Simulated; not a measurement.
# Cl6Al2, a composed functional: a self-consistent calculation at fixed positions

Program: an electronic-structure code (development build), plane waves with its own PAW datasets. The cell is a crystal's, with a point defect. It was generated, and needn't be a real material.

## Input

Lengths are in Å, energies in eV and positions fractional. Keys for the starting density, mixing and convergence are left out.

```yaml
crystal:
  lattice:
    - [5.134462, 2.996729, 0.113263]
    - [-1.714461, 3.001879, 0.071661]
    - [3.475402, 0.229475, 8.452481]
  atoms:
    - { symbol: Cl, position: [0.013646, 0.019269, 0.0002] }
    - { symbol: Al, position: [0.498735, 0.48555, 0.013965] }
    - { symbol: Cl, position: [0.994421, 0.662362, 0.316054] }
    - { symbol: Cl, position: [0.512888, 0.150801, 0.327747] }
    - { symbol: Cl, position: [0.989735, 0.348279, 0.66656] }
    - { symbol: Cl, position: [0.503242, 0.863045, 0.661225] }
    - { symbol: Al, position: [0.250012, 0.756835, 0.508107] }
    - { symbol: Cl, position: [0.787322, 0.233717, 0.488714] }
kpoints:
  mp_grid: { grid: [3, 5, 2], shift: [0.0, 0.5, 0.0] }
magnetization:
  spin_polarized: false
scf:
  occupations: { method: fermi_dirac, width: 0.0241 }
  lower_state_search: "off"
hamiltonian:
  pseudopotentials: { kind: paw }
  xc: { exchange: r2scan, correlation: pbesol }
basis:
  ecutwfc: 500
```

## Result

- Free energy: -7604.1452 eV per cell, -950.5181 eV per atom (its zero depends on the PAW datasets)
- Energy extrapolated to zero smearing: -7604.1380 eV per cell
- Valence electrons: 48
- k-points at the start of the run: 16
- Spin: not polarised

Electrons near each atom are the smooth valence density's integral over a sphere (radii in Å: Cl 1.28, Al 1.40). The spheres may overlap, only waves up to 11 Å⁻¹ are summed, and the values aren't ionic charges.

| Atom | Electrons |
|---|---|
| Cl 1 | 6.15 |
| Al 2 | 1.41 |
| Cl 3 | 6.20 |
| Cl 4 | 6.27 |
| Cl 5 | 6.34 |
| Cl 6 | 6.24 |
| Al 7 | 1.86 |
| Cl 8 | 6.39 |

Long-wave Fourier components of the smooth valence density, as the integral over the cell of the density times exp(-iG·r), in electrons:

| h k l | d, Å | Re | Im |
|---|---|---|---|
| 0 0 1 | 8.422 | -11.9 | -1.07 |
| 1 0 1 | 5.671 | 4.26 | -5.06 |
| 1 0 0 | 5.538 | 5.61 | 4.42 |
| 0 0 2 | 4.211 | 1.38 | -0.58 |
| 1 0 2 | 4.160 | 3.43 | 2.90 |
| 1 0 -1 | 4.006 | 2.79 | -4.42 |
| 0 1 0 | 3.412 | 4.50 | -4.19 |
| 0 1 -1 | 3.357 | 2.43 | 3.12 |
| 0 1 1 | 2.998 | 2.49 | 2.81 |
| 1 1 0 | 2.997 | -0.41 | -0.89 |
| 1 0 3 | 2.979 | 2.80 | -2.29 |
| 1 -1 1 | 2.976 | 1.81 | -1.32 |
| 2 0 1 | 2.971 | 0.31 | -2.16 |
| 0 1 -2 | 2.889 | 2.89 | -3.75 |

This state isn't known to be the ground state.
